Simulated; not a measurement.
# Si2SrAg2, r2SCAN: a self-consistent calculation at fixed positions

Program: an electronic-structure code (development build), plane waves with its own PAW datasets. The cell is a crystal's, with a point defect. It was generated, and needn't be a real material.

## Input

Lengths are in Å, energies in eV and positions fractional. Keys for the starting density, mixing and convergence are left out.

```yaml
crystal:
  lattice:
    - [-0.012889, 4.318204, 0.013991]
    - [4.332877, -0.012889, 0.007223]
    - [2.151353, 2.135919, -5.181846]
  atoms:
    - { symbol: Si, position: [0.376361, 0.386008, 0.231794] }
    - { symbol: Si, position: [0.610947, 0.623653, 0.778352] }
    - { symbol: Sr, position: [0.798137, 0.269729, 0.509534] }
    - { symbol: Ag, position: [0.252792, 0.77146, 0.49839] }
    - { symbol: Ag, position: [0.007031, 0.061199, 0.982205] }
kpoints:
  mp_grid: { grid: [5, 5, 4], shift: [0.0, 0.5, 0.5] }
magnetization:
  spin_polarized: false
scf:
  occupations: { method: fermi_dirac }
  lower_state_search: "off"
hamiltonian:
  pseudopotentials: { kind: paw }
  xc: r2scan
basis:
  ecutwfc: 500
```

## Result

- Free energy: -20036.8565 eV per cell, -4007.3713 eV per atom (its zero depends on the PAW datasets)
- Energy extrapolated to zero smearing: -20036.8187 eV per cell
- Valence electrons: 56
- k-points at the start of the run: 50
- Spin: not polarised

Electrons near each atom are the smooth valence density's integral over a sphere (radii in Å: Si 1.40, Sr 1.40, Ag 1.40). The spheres may overlap, only waves up to 11 Å⁻¹ are summed, and the values aren't ionic charges.

| Atom | Electrons |
|---|---|
| Si 1 | 3.51 |
| Si 2 | 3.45 |
| Sr 3 | 8.57 |
| Ag 4 | 18.33 |
| Ag 5 | 17.91 |

Long-wave Fourier components of the smooth valence density, as its integral over the cell times exp(-iG·r), in electrons:

| h k l | d, Å | Re | Im |
|---|---|---|---|
| 0 0 1 | 5.192 | -6.73 | 2.09 |
| 0 1 0 | 4.003 | 12.2 | 3.09 |
| 1 0 0 | 3.996 | 13.6 | -9.79 |
| 0 1 1 | 3.994 | 10.6 | -12.5 |
| 1 0 1 | 3.978 | 9.70 | 10.1 |
| 1 -1 0 | 3.068 | -3.01 | 3.81 |
| 1 1 1 | 3.049 | -2.41 | -0.03 |
| 1 0 -1 | 2.709 | 11.8 | 5.97 |
| 0 1 -1 | 2.709 | 9.74 | -13.0 |
| 0 1 2 | 2.700 | 12.7 | 5.67 |
| 1 0 2 | 2.692 | 13.9 | -5.76 |
| 1 -1 -1 | 2.644 | 26.4 | 3.40 |
| 1 -1 1 | 2.639 | 25.5 | 5.55 |
| 1 1 0 | 2.638 | 25.2 | -8.06 |

This state isn't known to be the ground state.
